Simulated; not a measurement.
# Lu4F6Br4, PBE: a self-consistent calculation at fixed positions

Program: an electronic-structure code (development build), plane waves with its own PAW datasets. The cell is a known structure type with other elements put in, at an estimated volume. It was generated, and needn't be a real material.

## Input

Lengths are in Å, energies in eV and positions fractional. Keys for the starting density, mixing and convergence are left out.

```yaml
crystal:
  lattice:
    - [0.0, 6.321124, 0.0]
    - [6.987163, 0.0, 0.0]
    - [-2.743179, 3.160562, -7.450965]
  atoms:
    - { symbol: Lu, position: [0.59527, 0.31286, 0.31855] }
    - { symbol: Lu, position: [0.91382, 0.18714, 0.68145] }
    - { symbol: Lu, position: [0.40473, 0.68714, 0.68145] }
    - { symbol: Lu, position: [0.08618, 0.81286, 0.31855] }
    - { symbol: F, position: [0.44814, 0.97005, 0.20542] }
    - { symbol: F, position: [0.65356, 0.52995, 0.79458] }
    - { symbol: F, position: [0.55186, 0.02995, 0.79458] }
    - { symbol: F, position: [0.34644, 0.47005, 0.20542] }
    - { symbol: F, position: [0.8935, 0.25, 0.0] }
    - { symbol: F, position: [0.1065, 0.75, 0.0] }
    - { symbol: Br, position: [0.24393, 0.35909, 0.59814] }
    - { symbol: Br, position: [0.84207, 0.14091, 0.40186] }
    - { symbol: Br, position: [0.75607, 0.64091, 0.40186] }
    - { symbol: Br, position: [0.15793, 0.85909, 0.59814] }
kpoints:
  mp_grid: { grid: [3, 3, 3], shift: [0.0, 0.0, 0.0] }
magnetization:
  spin_polarized: false
scf:
  occupations: { method: fermi_dirac, width: 0.0175 }
  lower_state_search: "off"
hamiltonian:
  pseudopotentials: { kind: paw }
  xc: pbe
basis:
  ecutwfc: 420
```

## Result

- Free energy: -74922.9844 eV per cell, -5351.6417 eV per atom (its zero depends on the PAW datasets)
- Energy extrapolated to zero smearing: -74922.9721 eV per cell
- Valence electrons: 170
- k-points at the start of the run: 10
- Spin: not polarised

Electrons near each atom are the smooth valence density's integral over a sphere (radii in Å: Lu 1.40, F 0.96, Br 1.40). The spheres may overlap, only waves up to 11 Å⁻¹ are summed, and the values aren't ionic charges.

| Atom | Electrons |
|---|---|
| Lu 1 | 23.06 |
| Lu 2 | 23.06 |
| Lu 3 | 23.06 |
| Lu 4 | 23.06 |
| F 5 | 6.62 |
| F 6 | 6.62 |
| F 7 | 6.62 |
| F 8 | 6.62 |
| F 9 | 6.63 |
| F 10 | 6.63 |
| Br 11 | 6.47 |
| Br 12 | 6.47 |
| Br 13 | 6.47 |
| Br 14 | 6.47 |

Long-wave Fourier components of the smooth valence density, as its integral over the cell times exp(-iG·r), in electrons:

| h k l | d, Å | Re | Im |
|---|---|---|---|
| 0 0 1 | 7.451 | -36.5 | 0.00 |
| 1 0 0 | 5.819 | -2.10 | 0.00 |
| 1 0 1 | 5.819 | -2.10 | 0.00 |
| 1 1 0 | 4.677 | 72.0 | 0.00 |
| 1 -1 1 | 4.677 | -72.0 | 0.00 |
| 1 1 1 | 4.087 | 20.6 | 0.00 |
| 1 -1 0 | 4.087 | -20.6 | 0.00 |
| 1 0 -1 | 3.906 | 3.17 | 0.00 |
| 1 0 2 | 3.906 | 3.17 | 0.00 |
| 1 1 -1 | 3.846 | -64.8 | 0.00 |
| 1 -1 2 | 3.846 | 64.8 | 0.00 |
| 0 0 2 | 3.725 | -52.1 | 0.00 |
| 0 2 -1 | 3.476 | -29.9 | 0.00 |
| 0 2 0 | 3.279 | -43.1 | 0.00 |

This state isn't known to be the ground state.
